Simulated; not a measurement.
# Na4, PBEsol: a self-consistent calculation at fixed positions

Program: an electronic-structure code (development build), plane waves with its own PAW datasets. The cell is strained, with displaced atoms. It was generated, and needn't be a real material.

## Input

Lengths are in Å, energies in eV and positions fractional. Keys for the starting density, mixing and convergence are left out.

```yaml
crystal:
  lattice:
    - [-0.029825, 4.227853, 4.210263]
    - [6.332947, -2.126211, 2.072679]
    - [2.11431, 2.101378, -2.107496]
  atoms:
    - { symbol: Na, position: [0.956275, 0.999698, 0.008267] }
    - { symbol: Na, position: [0.977119, 0.505705, 0.523324] }
    - { symbol: Na, position: [0.449186, 0.224902, 0.252668] }
    - { symbol: Na, position: [0.455313, 0.749001, 0.789831] }
kpoints:
  mp_grid: { grid: [3, 3, 5], shift: [0.0, 0.0, 0.5] }
magnetization:
  spin_polarized: false
scf:
  occupations: { method: fermi_dirac }
  lower_state_search: "off"
hamiltonian:
  pseudopotentials: { kind: paw }
  xc: pbesol
basis:
  ecutwfc: 420
```

## Result

- Free energy: -5903.4314 eV per cell, -1475.8579 eV per atom (its zero depends on the PAW datasets)
- Energy extrapolated to zero smearing: -5903.3874 eV per cell
- Valence electrons: 36
- k-points at the start of the run: 23
- Spin: not polarised

Electrons near each atom are the smooth valence density's integral over a sphere (radii in Å: Na 1.40). The spheres may overlap, only waves up to 11 Å⁻¹ are summed, and the values aren't ionic charges.

| Atom | Electrons |
|---|---|
| Na 1 | 8.21 |
| Na 2 | 8.21 |
| Na 3 | 8.21 |
| Na 4 | 8.21 |

Long-wave Fourier components of the smooth valence density, as its integral over the cell times exp(-iG·r), in electrons:

| h k l | d, Å | Re | Im |
|---|---|---|---|
| 0 1 0 | 6.882 | 1.26 | 0.42 |
| 1 0 0 | 5.966 | 0.34 | -1.43 |
| 1 -1 0 | 4.532 | -1.00 | 0.51 |
| 1 1 0 | 4.485 | -1.58 | 0.72 |
| 0 0 1 | 3.592 | 1.69 | 0.44 |
| 0 1 1 | 3.446 | 0.15 | -0.91 |
| 0 2 0 | 3.441 | 0.33 | -2.71 |
| 1 0 -1 | 3.078 | -1.26 | -0.32 |
| 1 0 1 | 3.077 | -1.95 | 1.19 |
| 1 -2 0 | 2.994 | 25.8 | 4.97 |
| 1 -1 -1 | 2.992 | 24.8 | 8.71 |
| 2 0 0 | 2.983 | 22.9 | 12.8 |
| 1 1 1 | 2.977 | 25.5 | 4.39 |
| 0 1 -1 | 2.974 | 26.0 | 3.90 |

This state isn't known to be the ground state.
